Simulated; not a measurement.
# Mo6Si2, a composed functional: a self-consistent calculation at fixed positions

Program: an electronic-structure code (development build), plane waves with its own PAW datasets. The cell matches entry 1539541 of the Crystallography Open Database, at 1.040 times its volume per atom.

## Input

Lengths are in Å, energies in eV and positions fractional. Keys for the starting density, mixing and convergence are left out.

```yaml
crystal:
  lattice:
    - [4.95365454, 0.0, 0.0]
    - [0.0, 4.95365454, 0.0]
    - [0.0, 0.0, 4.95365454]
  atoms:
    - { symbol: Mo, position: [0.25, 0.0, 0.5] }
    - { symbol: Mo, position: [0.5, 0.75, 0.0] }
    - { symbol: Mo, position: [0.75, 0.0, 0.5] }
    - { symbol: Mo, position: [0.5, 0.25, 0.0] }
    - { symbol: Mo, position: [0.0, 0.5, 0.75] }
    - { symbol: Mo, position: [0.0, 0.5, 0.25] }
    - { symbol: Si, position: [0.0, 0.0, 0.0] }
    - { symbol: Si, position: [0.5, 0.5, 0.5] }
kpoints:
  mp_grid: { grid: [4, 4, 4], shift: [0.5, 0.5, 0.5] }
magnetization:
  spin_polarized: false
scf:
  occupations: { method: fermi_dirac }
  lower_state_search: "off"
hamiltonian:
  pseudopotentials: { kind: paw }
  xc:
    exchange: { pbe: { weight: 1.0, kappa: 0.78, mu: 0.2607 } }
    correlation: pbesol
basis:
  ecutwfc: 420
```

## Result

- Free energy: -31232.1817 eV per cell, -3904.0227 eV per atom (its zero depends on the PAW datasets)
- Energy extrapolated to zero smearing: -31232.1249 eV per cell
- Valence electrons: 92
- k-points at the start of the run: 4
- Spin: not polarised

Electrons near each atom are the smooth valence density's integral over a sphere (radii in Å: Mo 1.40, Si 1.40). The spheres may overlap, only waves up to 11 Å⁻¹ are summed, and the values aren't ionic charges.

| Atom | Electrons |
|---|---|
| Mo 1 | 12.91 |
| Mo 2 | 12.91 |
| Mo 3 | 12.91 |
| Mo 4 | 12.91 |
| Mo 5 | 12.91 |
| Mo 6 | 12.91 |
| Si 7 | 3.66 |
| Si 8 | 3.66 |

Long-wave Fourier components of the smooth valence density, as its integral over the cell times exp(-iG·r), in electrons:

| h k l | d, Å | Re | Im |
|---|---|---|---|
| 0 1 1 | 3.503 | -14.7 | 0.00 |
| 0 1 -1 | 3.503 | -14.7 | 0.00 |
| 1 0 1 | 3.503 | -14.7 | 0.00 |
| 1 0 -1 | 3.503 | -14.7 | 0.00 |
| 1 1 0 | 3.503 | -14.7 | 0.00 |
| 1 -1 0 | 3.503 | -14.7 | 0.00 |
| 0 0 2 | 2.477 | 13.4 | 0.00 |
| 0 2 0 | 2.477 | 13.4 | 0.00 |
| 2 0 0 | 2.477 | 13.4 | 0.00 |
| 0 1 2 | 2.215 | 20.6 | 0.00 |
| 0 1 -2 | 2.215 | 20.6 | 0.00 |
| 0 2 1 | 2.215 | -20.6 | 0.00 |
| 0 2 -1 | 2.215 | -20.6 | 0.00 |
| 1 0 2 | 2.215 | -20.6 | 0.00 |

This state isn't known to be the ground state.
